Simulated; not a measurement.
# SrTe, LDA: a self-consistent calculation at fixed positions

Program: an electronic-structure code (development build), plane waves with its own PAW datasets. The cell is a known structure type with other elements put in, at an estimated volume, with no exact symmetry. It was generated, and needn't be a real material.

## Input

Lengths are in Å, energies in eV and positions fractional. Keys for the starting density, mixing and convergence are left out.

```yaml
crystal:
  lattice:
    - [-0.08166683, 3.26816277, 3.35857353]
    - [3.17357912, 0.06692662, 3.20998008]
    - [3.22706074, 3.17304994, 0.013446]
  atoms:
    - { symbol: Sr, position: [0.980735, 0.034023, 0.954435] }
    - { symbol: Te, position: [0.54677, 0.48446, 0.480294] }
kpoints:
  mp_grid: { grid: [5, 5, 5], shift: [0.0, 0.5, 0.5] }
magnetization:
  spin_polarized: false
scf:
  occupations: { method: fermi_dirac }
  lower_state_search: "off"
hamiltonian:
  pseudopotentials: { kind: paw }
  xc: lda
basis:
  ecutwfc: 420
```

## Result

- Free energy: -10274.8420 eV per cell, -5137.4210 eV per atom (its zero depends on the PAW datasets)
- Energy extrapolated to zero smearing: -10274.8420 eV per cell
- Valence electrons: 26
- k-points at the start of the run: 63
- Spin: not polarised

Electrons near each atom are the smooth valence density's integral over a sphere (radii in Å: Sr 1.40, Te 1.40). The spheres may overlap, only waves up to 11 Å⁻¹ are summed, and the values aren't ionic charges.

| Atom | Electrons |
|---|---|
| Sr 1 | 8.09 |
| Te 2 | 14.30 |

Long-wave Fourier components of the smooth valence density, as its integral over the cell times exp(-iG·r), in electrons:

| h k l | d, Å | Re | Im |
|---|---|---|---|
| 1 0 0 | 3.859 | -5.07 | 4.06 |
| 1 1 1 | 3.734 | -5.51 | 1.94 |
| 0 0 1 | 3.710 | -5.56 | 0.25 |
| 0 1 0 | 3.632 | -5.42 | -2.28 |
| 1 1 0 | 3.272 | 15.1 | -2.46 |
| 0 1 1 | 3.239 | 14.9 | 2.59 |
| 1 0 1 | 3.184 | 14.3 | 0.24 |
| 1 0 -1 | 2.351 | 9.89 | -3.50 |
| 2 1 1 | 2.341 | 9.83 | -1.61 |
| 1 -1 0 | 2.279 | 9.39 | -1.68 |
| 1 1 2 | 2.263 | 9.63 | 1.75 |
| 1 2 1 | 2.256 | 9.97 | 0.11 |
| 0 1 -1 | 2.227 | 9.40 | -1.58 |
| 2 1 0 | 2.019 | -2.88 | 2.91 |

This state isn't known to be the ground state.
